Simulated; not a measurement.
# KBr6YCs2, r2SCAN: a self-consistent calculation at fixed positions

Program: an electronic-structure code (development build), plane waves with its own PAW datasets. The cell is a known structure type with other elements put in, at an estimated volume. It was generated, and needn't be a real material.

## Input

Lengths are in Å, energies in eV and positions fractional. Keys for the starting density, mixing and convergence are left out.

```yaml
crystal:
  lattice:
    - [0.0, 5.730504, 5.730504]
    - [5.730504, 0.0, 5.730504]
    - [5.730504, 5.730504, 0.0]
  atoms:
    - { symbol: K, position: [0.5, 0.5, 0.5] }
    - { symbol: Br, position: [0.7554, 0.2446, 0.2446] }
    - { symbol: Br, position: [0.2446, 0.7554, 0.2446] }
    - { symbol: Br, position: [0.2446, 0.7554, 0.7554] }
    - { symbol: Br, position: [0.7554, 0.2446, 0.7554] }
    - { symbol: Br, position: [0.2446, 0.2446, 0.7554] }
    - { symbol: Br, position: [0.7554, 0.7554, 0.2446] }
    - { symbol: "Y", position: [0.0, 0.0, 0.0] }
    - { symbol: Cs, position: [0.25, 0.25, 0.25] }
    - { symbol: Cs, position: [0.75, 0.75, 0.75] }
kpoints:
  mp_grid: { grid: [3, 3, 3], shift: [0.0, 0.0, 0.0] }
magnetization:
  spin_polarized: false
scf:
  occupations: { method: fermi_dirac }
  lower_state_search: "off"
hamiltonian:
  pseudopotentials: { kind: paw }
  xc: r2scan
basis:
  ecutwfc: 500
```

## Result

- Free energy: -33552.1975 eV per cell, -3355.2197 eV per atom (its zero depends on the PAW datasets)
- Energy extrapolated to zero smearing: -33552.1975 eV per cell
- Valence electrons: 80
- k-points at the start of the run: 4
- Spin: not polarised

Electrons near each atom are the smooth valence density's integral over a sphere (radii in Å: K 1.40, Br 1.40, Y 1.40, Cs 1.40). The spheres may overlap, only waves up to 11 Å⁻¹ are summed, and the values aren't ionic charges.

| Atom | Electrons |
|---|---|
| K 1 | 7.95 |
| Br 2 | 6.15 |
| Br 3 | 6.15 |
| Br 4 | 6.15 |
| Br 5 | 6.15 |
| Br 6 | 6.15 |
| Br 7 | 6.15 |
| Y 8 | 8.72 |
| Cs 9 | 6.66 |
| Cs 10 | 6.66 |

Long-wave Fourier components of the smooth valence density, as its integral over the cell times exp(-iG·r), in electrons:

| h k l | d, Å | Re | Im |
|---|---|---|---|
| 0 0 1 | 6.617 | 2.44 | 0.00 |
| 0 1 0 | 6.617 | 2.44 | 0.00 |
| 1 0 0 | 6.617 | 2.44 | 0.00 |
| 1 1 1 | 6.617 | 2.44 | 0.00 |
| 0 1 1 | 5.731 | 14.3 | 0.00 |
| 1 0 1 | 5.731 | 14.3 | 0.00 |
| 1 1 0 | 5.731 | 14.3 | 0.00 |
| 0 1 -1 | 4.052 | 13.7 | 0.00 |
| 1 0 -1 | 4.052 | 13.7 | 0.00 |
| 1 1 2 | 4.052 | 13.7 | 0.00 |
| 1 -1 0 | 4.052 | 13.7 | 0.00 |
| 1 2 1 | 4.052 | 13.7 | 0.00 |
| 2 1 1 | 4.052 | 13.7 | 0.00 |
| 0 1 2 | 3.456 | 0.03 | 0.00 |

This state isn't known to be the ground state.
